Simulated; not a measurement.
# Sb4Nd2Ru4, PBE: a self-consistent calculation at fixed positions

Program: an electronic-structure code (development build), plane waves with its own PAW datasets. The cell is a known structure type with other elements put in, then strained and with its atoms displaced. It was generated, and needn't be a real material.

## Input

Lengths are in Å, energies in eV and positions fractional. Keys for the starting density, mixing and convergence are left out.

```yaml
crystal:
  lattice:
    - [4.251388, 0.010317, -0.000124]
    - [0.010317, 4.250349, 0.003255]
    - [-0.000301, 0.007931, 10.345457]
  atoms:
    - { symbol: Sb, position: [0.671623, 0.269508, 0.483783] }
    - { symbol: Sb, position: [0.250037, 0.74781, 0.505596] }
    - { symbol: Sb, position: [0.232987, 0.266339, 0.860303] }
    - { symbol: Sb, position: [0.746106, 0.740272, 0.124218] }
    - { symbol: Nd, position: [0.259945, 0.22109, 0.253002] }
    - { symbol: Nd, position: [0.752124, 0.735631, 0.744936] }
    - { symbol: Ru, position: [0.773548, 0.280997, 0.999566] }
    - { symbol: Ru, position: [0.238041, 0.71405, 0.985224] }
    - { symbol: Ru, position: [0.199158, 0.164887, 0.620216] }
    - { symbol: Ru, position: [0.830529, 0.740323, 0.378164] }
kpoints:
  mp_grid: { grid: [4, 4, 2], shift: [0.0, 0.0, 0.0] }
magnetization:
  spin_polarized: false
scf:
  occupations: { method: fermi_dirac }
  lower_state_search: "off"
hamiltonian:
  pseudopotentials: { kind: paw }
  xc: pbe
basis:
  ecutwfc: 420
```

## Result

- Free energy: -64109.9983 eV per cell, -6410.9998 eV per atom (its zero depends on the PAW datasets)
- Energy extrapolated to zero smearing: -64109.4135 eV per cell
- Valence electrons: 152
- k-points at the start of the run: 20
- Spin: not polarised

Electrons near each atom are the smooth valence density's integral over a sphere (radii in Å: Sb 1.40, Nd 1.40, Ru 1.40). The spheres may overlap, only waves up to 11 Å⁻¹ are summed, and the values aren't ionic charges.

| Atom | Electrons |
|---|---|
| Sb 1 | 13.73 |
| Sb 2 | 14.16 |
| Sb 3 | 13.78 |
| Sb 4 | 13.66 |
| Nd 5 | 11.61 |
| Nd 6 | 11.61 |
| Ru 7 | 15.55 |
| Ru 8 | 15.55 |
| Ru 9 | 15.93 |
| Ru 10 | 15.87 |

Long-wave Fourier components of the smooth valence density, as its integral over the cell times exp(-iG·r), in electrons:

| h k l | d, Å | Re | Im |
|---|---|---|---|
| 0 0 1 | 10.345 | -1.43 | 1.33 |
| 0 0 2 | 5.173 | 28.9 | 3.72 |
| 1 0 0 | 4.251 | 7.86 | -2.30 |
| 0 1 0 | 4.250 | -2.11 | 1.88 |
| 0 1 1 | 3.934 | 2.67 | 1.12 |
| 1 0 -1 | 3.932 | -14.4 | 1.80 |
| 1 0 1 | 3.932 | 17.1 | 3.59 |
| 0 1 -1 | 3.929 | -19.9 | -2.51 |
| 0 0 3 | 3.449 | 2.09 | -0.91 |
| 0 1 2 | 3.286 | -5.09 | -5.44 |
| 1 0 -2 | 3.284 | -1.43 | -1.86 |
| 1 0 2 | 3.284 | -1.57 | 2.72 |
| 0 1 -2 | 3.281 | -6.60 | 8.65 |
| 1 1 0 | 3.013 | -10.4 | -2.29 |

This state isn't known to be the ground state.
